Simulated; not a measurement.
# O6Ba2MoCo, r2SCAN: a self-consistent calculation at fixed positions

Program: an electronic-structure code (development build), plane waves with its own PAW datasets. The cell is disordered. It was generated, and needn't be a real material.

## Input

Lengths are in Å, energies in eV and positions fractional. Keys for the starting density, mixing and convergence are left out.

```yaml
crystal:
  lattice:
    - [4.316563, 0.531813, 0.64807]
    - [-0.361707, 5.188464, -0.508273]
    - [-0.035816, 0.897204, 5.91505]
  atoms:
    - { symbol: O, position: [0.712276, 0.894579, 0.864035] }
    - { symbol: O, position: [0.307925, 0.698846, 0.004225] }
    - { symbol: O, position: [0.971531, 0.020924, 0.663263] }
    - { symbol: O, position: [0.003682, 0.532078, 0.104492] }
    - { symbol: O, position: [0.275233, 0.156998, 0.512819] }
    - { symbol: O, position: [0.940623, 0.460704, 0.375765] }
    - { symbol: Ba, position: [0.414465, 0.646569, 0.452038] }
    - { symbol: Ba, position: [0.952254, 0.051907, 0.183965] }
    - { symbol: Mo, position: [0.847684, 0.500513, 0.787127] }
    - { symbol: Co, position: [0.421896, 0.1877, 0.809886] }
kpoints:
  mp_grid: { grid: [4, 4, 3], shift: [0.5, 0.0, 0.5] }
magnetization:
  spin_polarized: false
scf:
  occupations: { method: gaussian, width: 0.2718 }
  lower_state_search: "off"
hamiltonian:
  pseudopotentials: { kind: paw }
  xc: r2scan
basis:
  ecutwfc: 500
```

## Result

- Free energy: -25426.7192 eV per cell, -2542.6719 eV per atom (its zero depends on the PAW datasets)
- Energy extrapolated to zero smearing: -25426.6068 eV per cell
- Valence electrons: 87
- k-points at the start of the run: 24
- Spin: not polarised

Electrons near each atom are the smooth valence density's integral over a sphere (radii in Å: O 0.95, Ba 1.40, Mo 1.40, Co 1.39). The spheres may overlap, only waves up to 11 Å⁻¹ are summed, and the values aren't ionic charges.

| Atom | Electrons |
|---|---|
| O 1 | 5.66 |
| O 2 | 5.50 |
| O 3 | 5.55 |
| O 4 | 5.63 |
| O 5 | 5.63 |
| O 6 | 5.68 |
| Ba 7 | 7.56 |
| Ba 8 | 7.53 |
| Mo 9 | 12.44 |
| Co 10 | 16.65 |

Long-wave Fourier components of the smooth valence density, as the integral over the cell of the density times exp(-iG·r), in electrons:

| h k l | d, Å | Re | Im |
|---|---|---|---|
| 0 0 1 | 5.901 | 5.55 | 19.0 |
| 0 1 0 | 5.216 | -2.78 | -7.90 |
| 1 0 0 | 4.340 | 4.79 | -2.02 |
| 0 1 1 | 4.004 | 10.4 | 9.59 |
| 0 1 -1 | 3.819 | -10.2 | -2.30 |
| 1 0 1 | 3.790 | -4.68 | -8.35 |
| 1 1 0 | 3.386 | -14.0 | -0.92 |
| 1 -1 0 | 3.288 | -2.70 | -9.56 |
| 1 0 -1 | 3.261 | 1.31 | 14.7 |
| 1 1 1 | 3.153 | -8.55 | -3.31 |
| 1 -1 1 | 2.987 | 8.42 | 4.22 |
| 0 0 2 | 2.950 | -7.85 | 11.4 |
| 1 -1 -1 | 2.770 | -22.0 | -5.90 |
| 1 1 -1 | 2.760 | 2.53 | 18.4 |

This state isn't known to be the ground state. Spin polarisation was switched off, and a magnetic state may lie much lower.
